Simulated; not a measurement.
# Rh3Th, a composed functional: a self-consistent calculation at fixed positions

Program: an electronic-structure code (development build), plane waves with its own PAW datasets. The cell matches entry 1522560 of the Crystallography Open Database, at 1.025 times its volume per atom.

## Input

Lengths are in Å, energies in eV and positions fractional. Keys for the starting density, mixing and convergence are left out.

```yaml
crystal:
  lattice:
    - [4.18074115, 0.0, 0.0]
    - [0.0, 4.18074115, 0.0]
    - [0.0, 0.0, 4.18074115]
  atoms:
    - { symbol: Rh, position: [0.0, 0.5, 0.5] }
    - { symbol: Rh, position: [0.5, 0.0, 0.5] }
    - { symbol: Rh, position: [0.5, 0.5, 0.0] }
    - { symbol: Th, position: [0.0, 0.0, 0.0] }
kpoints:
  mp_grid: { grid: [4, 4, 4], shift: [0.0, 0.0, 0.0] }
magnetization:
  spin_polarized: false
scf:
  occupations: { method: fermi_dirac }
  lower_state_search: "off"
hamiltonian:
  pseudopotentials: { kind: paw }
  xc: { exchange: r2scan, correlation: pbe }
basis:
  ecutwfc: 500
```

## Result

- Free energy: -32489.4764 eV per cell, -8122.3691 eV per atom (its zero depends on the PAW datasets)
- Energy extrapolated to zero smearing: -32489.4251 eV per cell
- Valence electrons: 63
- k-points at the start of the run: 10
- Spin: not polarised

Electrons near each atom are the smooth valence density's integral over a sphere (radii in Å: Rh 1.40, Th 1.40). The spheres may overlap, only waves up to 11 Å⁻¹ are summed, and the values aren't ionic charges.

| Atom | Electrons |
|---|---|
| Rh 1 | 16.27 |
| Rh 2 | 16.27 |
| Rh 3 | 16.27 |
| Th 4 | 8.72 |

Long-wave Fourier components of the smooth valence density, as its integral over the cell times exp(-iG·r), in electrons:

| h k l | d, Å | Re | Im |
|---|---|---|---|
| 0 0 1 | 4.181 | -6.86 | 0.00 |
| 0 1 0 | 4.181 | -6.86 | 0.00 |
| 1 0 0 | 4.181 | -6.86 | 0.00 |
| 0 1 1 | 2.956 | -6.91 | 0.00 |
| 0 1 -1 | 2.956 | -6.91 | 0.00 |
| 1 0 1 | 2.956 | -6.91 | 0.00 |
| 1 0 -1 | 2.956 | -6.91 | 0.00 |
| 1 1 0 | 2.956 | -6.91 | 0.00 |
| 1 -1 0 | 2.956 | -6.91 | 0.00 |
| 1 1 1 | 2.414 | 28.0 | 0.00 |
| 1 1 -1 | 2.414 | 28.0 | 0.00 |
| 1 -1 1 | 2.414 | 28.0 | 0.00 |
| 1 -1 -1 | 2.414 | 28.0 | 0.00 |
| 0 0 2 | 2.090 | 22.7 | 0.00 |

This state isn't known to be the ground state.
